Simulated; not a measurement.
# Co3S2P2, a composed functional: a self-consistent calculation at fixed positions

Program: an electronic-structure code (development build), plane waves with its own PAW datasets. The cell is a known structure type with other elements put in, at an estimated volume. It was generated, and needn't be a real material.

## Input

Lengths are in Å, energies in eV and positions fractional. Keys for the starting density, mixing and convergence are left out.

```yaml
crystal:
  lattice:
    - [2.566175, 4.444741, 0.0]
    - [-2.566175, 4.444741, 0.0]
    - [0.0, -2.963157, 4.191984]
  atoms:
    - { symbol: Co, position: [0.0, 0.0, 0.5] }
    - { symbol: Co, position: [0.5, 0.0, 0.5] }
    - { symbol: Co, position: [0.0, 0.5, 0.5] }
    - { symbol: S, position: [0.283, 0.283, 0.849] }
    - { symbol: S, position: [0.717, 0.717, 0.151] }
    - { symbol: P, position: [0.5, 0.5, 0.5] }
    - { symbol: P, position: [0.0, 0.0, 0.0] }
kpoints:
  mp_grid: { grid: [3, 3, 3], shift: [0, 0, 0] }
magnetization:
  spin_polarized: false
scf:
  occupations: { method: fermi_dirac }
hamiltonian:
  pseudopotentials: { kind: paw }
  xc: { preset: r2scan0, exx: 0.138 }
basis:
  ecutwfc: 500
```

## Result

The hybrid ran on the mesh above. Its free energy and density were then corrected to a 4×4×4 mesh, by adding the change that an r2SCAN run showed between the two meshes.

- Free energy: -18717.1754 eV per cell, -2673.8822 eV per atom (its zero depends on the PAW datasets)
- Valence electrons: 73
- k-points at the start of the run: 6
- Spin: not polarised

Electrons near each atom are the smooth valence density's integral over a sphere (radii in Å: Co 1.39, S 1.32, P 1.39). The spheres may overlap, only waves up to 11 Å⁻¹ are summed, and the values aren't ionic charges.

| Atom | Electrons |
|---|---|
| Co 1 | 17.42 |
| Co 2 | 17.42 |
| Co 3 | 17.42 |
| S 4 | 5.82 |
| S 5 | 5.82 |
| P 6 | 4.30 |
| P 7 | 4.30 |

Long-wave Fourier components of the smooth valence density, as its integral over the cell times exp(-iG·r), in electrons:

| h k l | d, Å | Re | Im |
|---|---|---|---|
| 0 0 1 | 4.192 | -38.7 | 0.00 |
| 0 1 0 | 4.191 | 12.8 | 0.00 |
| 1 0 0 | 4.191 | 12.8 | 0.00 |
| 1 1 -1 | 4.191 | 12.8 | 0.00 |
| 0 1 -1 | 3.630 | -15.2 | 0.00 |
| 1 0 -1 | 3.630 | -15.2 | 0.00 |
| 1 1 0 | 3.630 | -15.2 | 0.00 |
| 0 1 1 | 2.567 | -6.81 | 0.00 |
| 1 0 1 | 2.567 | -6.81 | 0.00 |
| 1 1 -2 | 2.567 | -6.81 | 0.00 |
| 1 -1 0 | 2.566 | -5.72 | 0.00 |
| 1 2 -1 | 2.566 | -5.72 | 0.00 |
| 2 1 -1 | 2.566 | -5.72 | 0.00 |
| 0 1 -2 | 2.189 | 8.24 | 0.00 |

This state isn't known to be the ground state.
